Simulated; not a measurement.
# Se4Y4F4, a composed functional: a self-consistent calculation at fixed positions

Program: an electronic-structure code (development build), plane waves with its own PAW datasets. The cell is a known structure type with other elements put in, at an estimated volume, with no exact symmetry. It was generated, and needn't be a real material.

## Input

Lengths are in Å, energies in eV and positions fractional. Keys for the starting density, mixing and convergence are left out.

```yaml
crystal:
  lattice:
    - [9.95177411, 0.12779931, -0.01785295]
    - [0.08140919, 6.40730529, -0.10243668]
    - [-0.00734912, -0.0661926, 4.00569704]
  atoms:
    - { symbol: Se, position: [0.398094, 0.245867, 0.252587] }
    - { symbol: Se, position: [0.570479, 0.750185, 0.765008] }
    - { symbol: Se, position: [0.906777, 0.270486, 0.278178] }
    - { symbol: Se, position: [0.105329, 0.716474, 0.771909] }
    - { symbol: "Y", position: [0.152384, 0.031913, 0.267969] }
    - { symbol: "Y", position: [0.847838, 0.984645, 0.767106] }
    - { symbol: "Y", position: [0.645083, 0.43791, 0.24188] }
    - { symbol: "Y", position: [0.33993, 0.51008, 0.735968] }
    - { symbol: F, position: [0.460738, 0.079299, 0.733904] }
    - { symbol: F, position: [0.536755, 0.883095, 0.241284] }
    - { symbol: F, position: [0.981003, 0.395998, 0.757948] }
    - { symbol: F, position: [0.026809, 0.584477, 0.23021] }
kpoints:
  mp_grid: { grid: [2, 3, 5], shift: [0.5, 0.0, 0.0] }
magnetization:
  spin_polarized: false
scf:
  occupations: { method: fermi_dirac }
  lower_state_search: "off"
hamiltonian:
  pseudopotentials: { kind: paw }
  xc: { exchange: slater, correlation: pbe }
basis:
  ecutwfc: 420
```

## Result

- Free energy: -39327.9814 eV per cell, -3277.3318 eV per atom (its zero depends on the PAW datasets)
- Energy extrapolated to zero smearing: -39327.9079 eV per cell
- Valence electrons: 136
- k-points at the start of the run: 15
- Spin: not polarised

Electrons near each atom are the smooth valence density's integral over a sphere (radii in Å: Se 1.40, Y 1.40, F 0.96). The spheres may overlap, only waves up to 11 Å⁻¹ are summed, and the values aren't ionic charges.

| Atom | Electrons |
|---|---|
| Se 1 | 15.18 |
| Se 2 | 15.03 |
| Se 3 | 15.10 |
| Se 4 | 15.03 |
| Y 5 | 8.79 |
| Y 6 | 8.78 |
| Y 7 | 8.82 |
| Y 8 | 9.00 |
| F 9 | 6.60 |
| F 10 | 6.61 |
| F 11 | 6.61 |
| F 12 | 6.61 |

Long-wave Fourier components of the smooth valence density, as its integral over the cell times exp(-iG·r), in electrons:

| h k l | d, Å | Re | Im |
|---|---|---|---|
| 1 0 0 | 9.949 | -1.03 | -4.59 |
| 0 1 0 | 6.403 | -4.38 | -3.38 |
| 1 1 0 | 5.448 | -4.40 | -1.23 |
| 1 -1 0 | 5.323 | -8.59 | 4.55 |
| 2 0 0 | 4.975 | 34.5 | 1.04 |
| 0 0 1 | 4.004 | 0.97 | 0.03 |
| 2 1 0 | 3.978 | 43.9 | 6.18 |
| 2 -1 0 | 3.881 | -47.8 | -1.07 |
| 1 0 -1 | 3.719 | -2.73 | 1.49 |
| 1 0 1 | 3.711 | 2.85 | -0.70 |
| 0 1 -1 | 3.446 | 36.9 | 6.15 |
| 0 1 1 | 3.346 | -38.2 | 5.05 |
| 3 0 0 | 3.316 | -3.95 | 1.74 |
| 1 1 -1 | 3.272 | 13.9 | 1.66 |

This state isn't known to be the ground state.
